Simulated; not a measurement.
# B2YIr3, HSE06: a self-consistent calculation at fixed positions

Program: an electronic-structure code (development build), plane waves with its own PAW datasets. The cell is strained, with displaced atoms. It was generated, and needn't be a real material.

## Input

Lengths are in Å, energies in eV and positions fractional. Keys for the starting density, mixing and convergence are left out.

```yaml
crystal:
  lattice:
    - [2.897784, 4.783363, 0.063096]
    - [2.683229, -4.659351, -0.000433]
    - [-0.014635, -0.020479, -3.078653]
  atoms:
    - { symbol: B, position: [0.342379, 0.674078, 0.998437] }
    - { symbol: B, position: [0.661113, 0.316445, 0.0105] }
    - { symbol: "Y", position: [0.00549, 0.032681, 0.016631] }
    - { symbol: Ir, position: [0.502739, 0.997701, 0.517916] }
    - { symbol: Ir, position: [0.003134, 0.501948, 0.509823] }
    - { symbol: Ir, position: [0.507196, 0.506432, 0.511089] }
kpoints:
  mp_grid: { grid: [2, 2, 4], shift: [0, 0, 0] }
magnetization:
  spin_polarized: false
scf:
  occupations: { method: fermi_dirac }
hamiltonian:
  pseudopotentials: { kind: paw }
  xc: hse06
basis:
  ecutwfc: 420
```

## Result

The hybrid ran on the mesh above. Its free energy and density were then corrected to a 4×4×6 mesh, by adding the change that a PBE run showed between the two meshes.

- Free energy: -39978.7185 eV per cell, -6663.1198 eV per atom (its zero depends on the PAW datasets)
- Valence electrons: 68
- k-points at the start of the run: 12
- Spin: not polarised

Electrons near each atom are the smooth valence density's integral over a sphere (radii in Å: B 1.15, Y 1.40, Ir 1.40). The spheres may overlap, only waves up to 11 Å⁻¹ are summed, and the values aren't ionic charges.

| Atom | Electrons |
|---|---|
| B 1 | 3.19 |
| B 2 | 3.15 |
| Y 3 | 8.88 |
| Ir 4 | 16.46 |
| Ir 5 | 16.24 |
| Ir 6 | 16.33 |

Long-wave Fourier components of the smooth valence density, as its integral over the cell times exp(-iG·r), in electrons:

| h k l | d, Å | Re | Im |
|---|---|---|---|
| 1 0 0 | 4.898 | -8.18 | 0.34 |
| 1 -1 0 | 4.718 | -8.12 | 1.90 |
| 0 1 0 | 4.709 | -7.75 | -0.75 |
| 0 0 1 | 3.078 | -22.4 | 1.87 |
| 2 -1 0 | 2.793 | -2.36 | 0.80 |
| 1 1 0 | 2.788 | -2.54 | -1.54 |
| 1 -2 0 | 2.688 | -2.69 | 1.63 |
| 1 0 -1 | 2.630 | 11.7 | 0.97 |
| 1 -1 -1 | 2.593 | 11.6 | 1.79 |
| 0 1 -1 | 2.584 | 11.9 | -0.88 |
| 1 0 1 | 2.583 | 11.5 | -1.94 |
| 0 1 1 | 2.569 | 11.4 | -2.01 |
| 1 -1 1 | 2.563 | 11.4 | -0.82 |
| 2 0 0 | 2.449 | 26.5 | -1.53 |

This state isn't known to be the ground state.
